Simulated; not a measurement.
# Sn3C6S6, PBE: a self-consistent calculation at fixed positions

Program: an electronic-structure code (development build), plane waves with its own PAW datasets. The cell is a known structure type with other elements put in, then strained and with its atoms displaced. It was generated, and needn't be a real material.

## Input

Lengths are in Å, energies in eV and positions fractional. Keys for the starting density, mixing and convergence are left out.

```yaml
crystal:
  lattice:
    - [8.510554, 0.012302, -0.088878]
    - [-4.244618, 7.318613, 0.197664]
    - [-0.039237, 0.07811, 3.968743]
  atoms:
    - { symbol: Sn, position: [0.486556, 0.495551, 0.498418] }
    - { symbol: Sn, position: [0.994835, 0.499839, 0.510822] }
    - { symbol: Sn, position: [0.51493, 0.013277, 0.475567] }
    - { symbol: C, position: [0.905943, 0.804986, 0.042696] }
    - { symbol: C, position: [0.067945, 0.902711, 0.991024] }
    - { symbol: C, position: [0.167143, 0.090721, 0.027938] }
    - { symbol: C, position: [0.093901, 0.181617, 0.026337] }
    - { symbol: C, position: [0.934392, 0.102176, 0.985638] }
    - { symbol: C, position: [0.816426, 0.900126, 0.982361] }
    - { symbol: S, position: [0.787134, 0.578894, 0.999181] }
    - { symbol: S, position: [0.206071, 0.796053, 0.97669] }
    - { symbol: S, position: [0.391134, 0.200987, 0.01401] }
    - { symbol: S, position: [0.212244, 0.4258, 0.982774] }
    - { symbol: S, position: [0.788744, 0.20805, 0.0125] }
    - { symbol: S, position: [0.581623, 0.795658, 0.985814] }
kpoints:
  mp_grid: { grid: [3, 3, 5], shift: [0.0, 0.0, 0.5] }
magnetization:
  spin_polarized: false
scf:
  occupations: { method: fermi_dirac }
  lower_state_search: "off"
hamiltonian:
  pseudopotentials: { kind: paw }
  xc: pbe
basis:
  ecutwfc: 420
```

## Result

- Free energy: -24983.9424 eV per cell, -1665.5962 eV per atom (its zero depends on the PAW datasets)
- Energy extrapolated to zero smearing: -24983.9325 eV per cell
- Valence electrons: 102
- k-points at the start of the run: 23
- Spin: not polarised

Electrons near each atom are the smooth valence density's integral over a sphere (radii in Å: Sn 1.40, C 1.06, S 1.32). The spheres may overlap, only waves up to 11 Å⁻¹ are summed, and the values aren't ionic charges.

| Atom | Electrons |
|---|---|
| Sn 1 | 12.02 |
| Sn 2 | 12.02 |
| Sn 3 | 12.03 |
| C 4 | 5.23 |
| C 5 | 5.03 |
| C 6 | 5.26 |
| C 7 | 5.52 |
| C 8 | 4.90 |
| C 9 | 4.61 |
| S 10 | 5.72 |
| S 11 | 5.51 |
| S 12 | 5.77 |
| S 13 | 5.56 |
| S 14 | 5.48 |
| S 15 | 5.61 |

Long-wave Fourier components of the smooth valence density, as its integral over the cell times exp(-iG·r), in electrons:

| h k l | d, Å | Re | Im |
|---|---|---|---|
| 1 0 0 | 7.368 | 0.03 | -0.06 |
| 1 -1 0 | 7.346 | 0.11 | 0.36 |
| 0 1 0 | 7.320 | -1.28 | -1.05 |
| 2 -1 0 | 4.255 | -7.77 | -4.50 |
| 1 1 0 | 4.240 | -9.77 | 1.83 |
| 1 -2 0 | 4.227 | -9.25 | -0.55 |
| 0 0 1 | 3.966 | 10.2 | -1.28 |
| 2 0 0 | 3.684 | 21.1 | 0.28 |
| 2 -2 0 | 3.673 | 22.3 | 0.54 |
| 0 2 0 | 3.660 | 20.5 | -1.40 |
| 0 1 1 | 3.548 | 16.5 | -1.28 |
| 1 -1 -1 | 3.546 | 19.8 | 0.00 |
| 1 0 1 | 3.496 | 18.6 | 0.77 |
| 1 0 -1 | 3.488 | 18.1 | -2.21 |

This state isn't known to be the ground state.
